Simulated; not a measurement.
# InPd2Er, r2SCAN: a self-consistent calculation at fixed positions

Program: an electronic-structure code (development build), plane waves with its own PAW datasets. The cell matches entry 1524286 of the Crystallography Open Database, at 1.028 times its volume per atom.

## Input

Lengths are in Å, energies in eV and positions fractional. Keys for the starting density, mixing and convergence are left out.

```yaml
crystal:
  lattice:
    - [0.0, 3.371382, 3.371382]
    - [3.371382, 0.0, 3.371382]
    - [3.371382, 3.371382, 0.0]
  atoms:
    - { symbol: In, position: [0.0, 0.0, 0.0] }
    - { symbol: Pd, position: [0.25, 0.25, 0.25] }
    - { symbol: Pd, position: [0.75, 0.75, 0.75] }
    - { symbol: Er, position: [0.5, 0.5, 0.5] }
kpoints:
  mp_grid: { grid: [5, 5, 5], shift: [0.0, 0.0, 0.0] }
magnetization:
  spin_polarized: false
scf:
  occupations: { method: methfessel_paxton, width: 0.0451 }
hamiltonian:
  pseudopotentials: { kind: paw }
  xc: r2scan
basis:
  ecutwfc: 500
```

## Result

- Free energy: -31682.8777 eV per cell, -7920.7194 eV per atom (its zero depends on the PAW datasets)
- Energy extrapolated to zero smearing: -31682.8764 eV per cell
- Valence electrons: 71
- k-points at the start of the run: 63 (the crystal's symmetry wasn't imposed)
- Spin: not polarised

Electrons near each atom are the smooth valence density's integral over a sphere (radii in Å: In 1.40, Pd 1.40, Er 1.40). The spheres may overlap, only waves up to 11 Å⁻¹ are summed, and the values aren't ionic charges.

| Atom | Electrons |
|---|---|
| In 1 | 11.51 |
| Pd 2 | 17.33 |
| Pd 3 | 17.33 |
| Er 4 | 20.06 |

Long-wave Fourier components of the smooth valence density, as its integral over the cell times exp(-iG·r), in electrons:

| h k l | d, Å | Re | Im |
|---|---|---|---|
| 1 1 1 | 3.893 | -7.58 | 0.00 |
| 0 0 1 | 3.893 | -7.58 | 0.00 |
| 0 1 0 | 3.893 | -7.58 | 0.00 |
| 1 0 0 | 3.893 | -7.58 | 0.00 |
| 0 1 1 | 3.371 | -1.56 | 0.00 |
| 1 0 1 | 3.371 | -1.56 | 0.00 |
| 1 1 0 | 3.371 | -1.56 | 0.00 |
| 0 1 -1 | 2.384 | 36.9 | 0.00 |
| 1 0 -1 | 2.384 | 36.9 | 0.00 |
| 1 1 2 | 2.384 | 36.9 | 0.00 |
| 1 2 1 | 2.384 | 36.9 | 0.00 |
| 1 -1 0 | 2.384 | 36.9 | 0.00 |
| 2 1 1 | 2.384 | 36.9 | 0.00 |
| 2 2 1 | 2.033 | -5.59 | 0.00 |

This state isn't known to be the ground state.
